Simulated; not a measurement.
# Ta8Co2C6, r2SCAN: a self-consistent calculation at fixed positions

Program: an electronic-structure code (development build), plane waves with its own PAW datasets. The cell is a slab in vacuum. It was generated, and needn't be a real material.

## Input

Lengths are in Å, energies in eV and positions fractional. Keys for the starting density, mixing and convergence are left out.

```yaml
crystal:
  lattice:
    - [3.064328, 0.0, 0.0]
    - [0.168781, 24.210821, 0.0]
    - [0.0, 0.0, 19.04847607]
  atoms:
    - { symbol: Ta, position: [0.28166, 0.054208, 0.54841742] }
    - { symbol: Ta, position: [0.277432, 0.551523, 0.45384915] }
    - { symbol: Ta, position: [0.292215, 0.441786, 0.54533759] }
    - { symbol: Ta, position: [0.241621, 0.942697, 0.44622992] }
    - { symbol: Ta, position: [0.703407, 0.158804, 0.50257128] }
    - { symbol: Ta, position: [0.814953, 0.65435, 0.49614169] }
    - { symbol: Ta, position: [0.712163, 0.338159, 0.51357157] }
    - { symbol: Ta, position: [0.764535, 0.836811, 0.49639075] }
    - { symbol: Co, position: [0.200731, 0.249356, 0.54515323] }
    - { symbol: Co, position: [0.243271, 0.74933, 0.45087298] }
    - { symbol: C, position: [0.192334, 0.108539, 0.45974306] }
    - { symbol: C, position: [0.215375, 0.608895, 0.54175547] }
    - { symbol: C, position: [0.270681, 0.390059, 0.45233323] }
    - { symbol: C, position: [0.207199, 0.891155, 0.55377008] }
    - { symbol: C, position: [0.773479, 0.001338, 0.49804023] }
    - { symbol: C, position: [0.741817, 0.503944, 0.49676294] }
kpoints:
  mp_grid: { grid: [6, 1, 1], shift: [0.5, 0.0, 0.0] }
magnetization:
  spin_polarized: false
scf:
  occupations: { method: fermi_dirac }
  lower_state_search: "off"
hamiltonian:
  pseudopotentials: { kind: paw }
  xc: r2scan
efield:
  axis: 3
  dipole_correction: true
basis:
  ecutwfc: 500
```

## Result

- Free energy: -91298.7047 eV per cell, -5706.1690 eV per atom (its zero depends on the PAW datasets)
- Energy extrapolated to zero smearing: -91298.4474 eV per cell
- Valence electrons: 162
- k-points at the start of the run: 3
- Spin: not polarised

Electrons near each atom are the smooth valence density's integral over a sphere (radii in Å: Ta 1.40, Co 1.39, C 1.06). The spheres may overlap, only waves up to 11 Å⁻¹ are summed, and the values aren't ionic charges.

| Atom | Electrons |
|---|---|
| Ta 1 | 11.13 |
| Ta 2 | 11.34 |
| Ta 3 | 11.07 |
| Ta 4 | 10.91 |
| Ta 5 | 11.13 |
| Ta 6 | 11.36 |
| Ta 7 | 11.01 |
| Ta 8 | 10.95 |
| Co 9 | 16.34 |
| Co 10 | 16.26 |
| C 11 | 3.72 |
| C 12 | 3.88 |
| C 13 | 3.52 |
| C 14 | 3.40 |
| C 15 | 3.68 |
| C 16 | 3.85 |

Long-wave Fourier components of the smooth valence density, as its integral over the cell times exp(-iG·r), in electrons:

| h k l | d, Å | Re | Im |
|---|---|---|---|
| 0 1 0 | 24.211 | -0.42 | -0.38 |
| 0 0 1 | 19.049 | -155 | -0.11 |
| 0 1 1 | 14.970 | 14.2 | 0.28 |
| 0 1 -1 | 14.970 | -12.9 | 0.78 |
| 0 2 0 | 12.105 | -5.38 | -0.08 |
| 0 2 1 | 10.217 | 5.52 | -0.03 |
| 0 2 -1 | 10.217 | 6.16 | 0.80 |
| 0 0 2 | 9.524 | 135 | 0.08 |
| 0 1 2 | 8.863 | -26.3 | -0.48 |
| 0 1 -2 | 8.863 | 23.8 | -1.39 |
| 0 3 0 | 8.070 | -0.39 | 0.47 |
| 0 2 2 | 7.485 | -6.26 | -0.41 |
| 0 2 -2 | 7.485 | -7.65 | -1.97 |
| 0 3 1 | 7.431 | -0.86 | 0.39 |

This state isn't known to be the ground state.
